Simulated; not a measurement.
# OSr2, a composed functional: a self-consistent calculation at fixed positions

Program: an electronic-structure code (development build), plane waves with its own PAW datasets. The system is an isolated atom, molecule or cluster in a periodic box.

## Input

Lengths are in Å, energies in eV and positions fractional. Keys for the starting density, mixing and convergence are left out.

```yaml
crystal:
  lattice:
    - [9.251395, 0.0, 0.0]
    - [0.0, 8.170335, 0.0]
    - [0.0, 0.0, 10.794389]
  atoms:
    - { symbol: O, position: [0.390191767, 0.441820076, 0.438610192] }
    - { symbol: Sr, position: [0.609808233, 0.527032413, 0.334416173] }
    - { symbol: Sr, position: [0.455243448, 0.558179924, 0.665583827] }
kpoints:
  mp_grid: { grid: [1, 1, 1], shift: [0, 0, 0] }
magnetization:
  spin_polarized: true
scf:
  occupations: { method: gaussian, width: 0.0318 }
hamiltonian:
  pseudopotentials: { kind: paw }
  xc: { exchange: pbesol, correlation: pbesol, exx: { coeff: 0.313 } }
total_charge: 1
basis:
  ecutwfc: 420
```

## Result

- Free energy: -7585.5211 eV per cell, -2528.5070 eV per atom (its zero depends on the PAW datasets)
- Valence electrons: 25
- k-points at the start of the run: 1
- Spin: collinear
- Total spin moment of the cell: about -1.0 μB

Electrons near each atom are the smooth valence density's integral over a sphere (radii in Å: O 0.95, Sr 1.40). The spheres may overlap, only waves up to 11 Å⁻¹ are summed, and the values aren't ionic charges. The spin moments are the program's own, from other spheres that don't overlap.

| Atom | Electrons | Spin moment, μB |
|---|---|---|
| O 1 | 5.44 | -0.12 |
| Sr 2 | 7.95 | -0.01 |
| Sr 3 | 7.88 | -0.04 |

Long-wave Fourier components of the smooth valence density, as its integral over the cell times exp(-iG·r), in electrons:

| h k l | d, Å | Re | Im |
|---|---|---|---|
| 0 0 1 | 10.794 | -15.0 | -2.38 |
| 1 0 0 | 9.251 | -19.5 | -1.09 |
| 0 1 0 | 8.170 | -21.7 | 2.04 |
| 1 0 1 | 7.024 | 16.0 | 2.76 |
| 1 0 -1 | 7.024 | 7.25 | 1.67 |
| 0 1 1 | 6.515 | 11.0 | 2.46 |
| 0 1 -1 | 6.515 | 15.2 | -2.57 |
| 1 1 0 | 6.124 | 15.4 | -1.02 |
| 1 -1 0 | 6.124 | 18.6 | 2.73 |
| 0 0 2 | 5.397 | -2.23 | 4.19 |
| 1 1 1 | 5.327 | -10.8 | -0.77 |
| 1 1 -1 | 5.327 | -6.73 | -2.65 |
| 1 -1 1 | 5.327 | -17.4 | -4.66 |
| 1 -1 -1 | 5.327 | -5.54 | 0.40 |

This state isn't known to be the ground state.
